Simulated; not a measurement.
# O6Au4, PBE: a self-consistent calculation at fixed positions

Program: an electronic-structure code (development build), plane waves with its own PAW datasets. The cell is a slab in vacuum. It was generated, and needn't be a real material.

## Input

Lengths are in Å, energies in eV and positions fractional. Keys for the starting density, mixing and convergence are left out.

```yaml
crystal:
  lattice:
    - [3.922337, 0.0, 0.0]
    - [1.595294, 5.448374, 0.0]
    - [0.0, 0.0, 24.1518925]
  atoms:
    - { symbol: O, position: [0.187794, 0.056558, 0.56580916] }
    - { symbol: O, position: [0.188242, 0.519445, 0.4342763] }
    - { symbol: O, position: [0.221325, 0.599633, 0.60926964] }
    - { symbol: O, position: [0.752826, 0.516251, 0.52152682] }
    - { symbol: O, position: [0.233241, 0.038163, 0.39073036] }
    - { symbol: O, position: [0.767072, 0.998494, 0.47719471] }
    - { symbol: Au, position: [0.006882, 0.785495, 0.54172423] }
    - { symbol: Au, position: [0.743068, 0.32699, 0.59201903] }
    - { symbol: Au, position: [0.010149, 0.251595, 0.45731399] }
    - { symbol: Au, position: [0.734419, 0.779254, 0.40776906] }
kpoints:
  mp_grid: { grid: [5, 4, 1], shift: [0.0, 0.0, 0.0] }
magnetization:
  spin_polarized: false
scf:
  occupations: { method: fermi_dirac }
hamiltonian:
  pseudopotentials: { kind: paw }
  xc: pbe
basis:
  ecutwfc: 420
```

## Result

- Free energy: -55983.9956 eV per cell, -5598.3996 eV per atom (its zero depends on the PAW datasets)
- Energy extrapolated to zero smearing: -55983.9158 eV per cell
- Valence electrons: 112
- k-points at the start of the run: 11
- Spin: not polarised

Electrons near each atom are the smooth valence density's integral over a sphere (radii in Å: O 0.95, Au 1.40). The spheres may overlap, only waves up to 11 Å⁻¹ are summed, and the values aren't ionic charges.

| Atom | Electrons |
|---|---|
| O 1 | 5.54 |
| O 2 | 5.56 |
| O 3 | 5.46 |
| O 4 | 5.54 |
| O 5 | 5.45 |
| O 6 | 5.61 |
| Au 7 | 18.09 |
| Au 8 | 17.72 |
| Au 9 | 18.07 |
| Au 10 | 17.70 |

Long-wave Fourier components of the smooth valence density, as the integral over the cell of the density times exp(-iG·r), in electrons:

| h k l | d, Å | Re | Im |
|---|---|---|---|
| 0 0 1 | 24.152 | -99.8 | -0.18 |
| 0 0 2 | 12.076 | 67.9 | 0.30 |
| 0 0 3 | 8.051 | -27.6 | -0.33 |
| 0 0 4 | 6.038 | -8.10 | 0.28 |
| 0 1 0 | 5.448 | -0.52 | 2.50 |
| 0 1 1 | 5.315 | 6.08 | -10.1 |
| 0 1 -1 | 5.315 | -5.89 | 6.29 |
| 0 1 2 | 4.966 | -7.30 | 12.6 |
| 0 1 -2 | 4.966 | 9.33 | -11.7 |
| 0 0 5 | 4.830 | 29.6 | -0.18 |
| 0 1 3 | 4.512 | 2.49 | -8.87 |
| 0 1 -3 | 4.512 | -7.20 | 11.1 |
| 0 1 4 | 4.045 | 7.54 | 0.90 |
| 0 1 -4 | 4.045 | -0.79 | -4.82 |

This state isn't known to be the ground state.
